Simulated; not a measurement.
# O6Mn2Ge2, r2SCAN +U: a self-consistent calculation at fixed positions

Program: an electronic-structure code (development build), plane waves with its own PAW datasets. The cell is a known structure type with other elements put in, at an estimated volume. It was generated, and needn't be a real material.

## Input

Lengths are in Å, energies in eV and positions fractional. Keys for the starting density, mixing and convergence are left out.

```yaml
crystal:
  lattice:
    - [2.414186, 4.181492, 0.0]
    - [-2.414186, 4.181492, 0.0]
    - [0.0, -2.787658, 4.713344]
  atoms:
    - { symbol: O, position: [0.5621, 0.9638, 0.7149] }
    - { symbol: O, position: [0.189, 0.5621, 0.7149] }
    - { symbol: O, position: [0.9638, 0.189, 0.7149] }
    - { symbol: O, position: [0.4379, 0.0362, 0.2851] }
    - { symbol: O, position: [0.811, 0.4379, 0.2851] }
    - { symbol: O, position: [0.0362, 0.811, 0.2851] }
    - { symbol: Mn, position: [0.36694, 0.36694, 0.10082], spin: 4.5 }
    - { symbol: Mn, position: [0.63306, 0.63306, 0.89918], spin: -4.5 }
    - { symbol: Ge, position: [0.15927, 0.15927, 0.47781] }
    - { symbol: Ge, position: [0.84073, 0.84073, 0.52219] }
kpoints:
  mp_grid: { grid: [5, 5, 4], shift: [0.5, 0.5, 0.0] }
magnetization:
  spin_polarized: true
scf:
  occupations: { method: cold, width: 0.015 }
hamiltonian:
  pseudopotentials: { kind: paw }
  xc: r2scan
  hubbard:
    projectors: all-electron-ortho-atomic
    sites: [{ species: Mn, l: d, u_eff: 3.69 }]
    double_counting: amf
basis:
  ecutwfc: 500
```

## Result

- Free energy: -19830.4295 eV per cell, -1983.0429 eV per atom (its zero depends on the PAW datasets)
- Energy extrapolated to zero smearing: -19830.4295 eV per cell
- Valence electrons: 94
- k-points at the start of the run: 51
- Spin: collinear
- Total spin moment of the cell: about 0.0 μB

Electrons near each atom are the smooth valence density's integral over a sphere (radii in Å: O 0.95, Mn 1.40, Ge 1.40). The spheres may overlap, only waves up to 11 Å⁻¹ are summed, and the values aren't ionic charges. The spin moments are the program's own, from other spheres that don't overlap.

| Atom | Electrons | Spin moment, μB |
|---|---|---|
| O 1 | 5.94 | 0.00 |
| O 2 | 5.94 | 0.00 |
| O 3 | 5.94 | 0.00 |
| O 4 | 5.94 | 0.00 |
| O 5 | 5.94 | 0.00 |
| O 6 | 5.94 | 0.00 |
| Mn 7 | 14.26 | 0.84 |
| Mn 8 | 14.26 | -0.84 |
| Ge 9 | 15.72 | 0.00 |
| Ge 10 | 15.72 | 0.00 |

Long-wave Fourier components of the smooth valence density, as its integral over the cell times exp(-iG·r), in electrons:

| h k l | d, Å | Re | Im |
|---|---|---|---|
| 0 0 1 | 4.713 | -9.69 | 0.00 |
| 0 1 0 | 4.010 | 0.25 | 0.00 |
| 1 1 -1 | 4.010 | 0.25 | 0.00 |
| 1 0 0 | 4.010 | 0.25 | 0.00 |
| 0 1 -1 | 3.599 | -15.0 | 0.00 |
| 1 1 0 | 3.599 | -15.0 | 0.00 |
| 1 0 -1 | 3.599 | -15.0 | 0.00 |
| 0 1 1 | 2.700 | -28.8 | 0.00 |
| 1 0 1 | 2.700 | -28.8 | 0.00 |
| 1 1 -2 | 2.700 | -28.8 | 0.00 |
| 1 2 -1 | 2.414 | 24.2 | 0.00 |
| 1 -1 0 | 2.414 | 24.2 | 0.00 |
| 2 1 -1 | 2.414 | 24.2 | 0.00 |
| 0 0 2 | 2.357 | 0.83 | 0.00 |

This state isn't known to be the ground state.
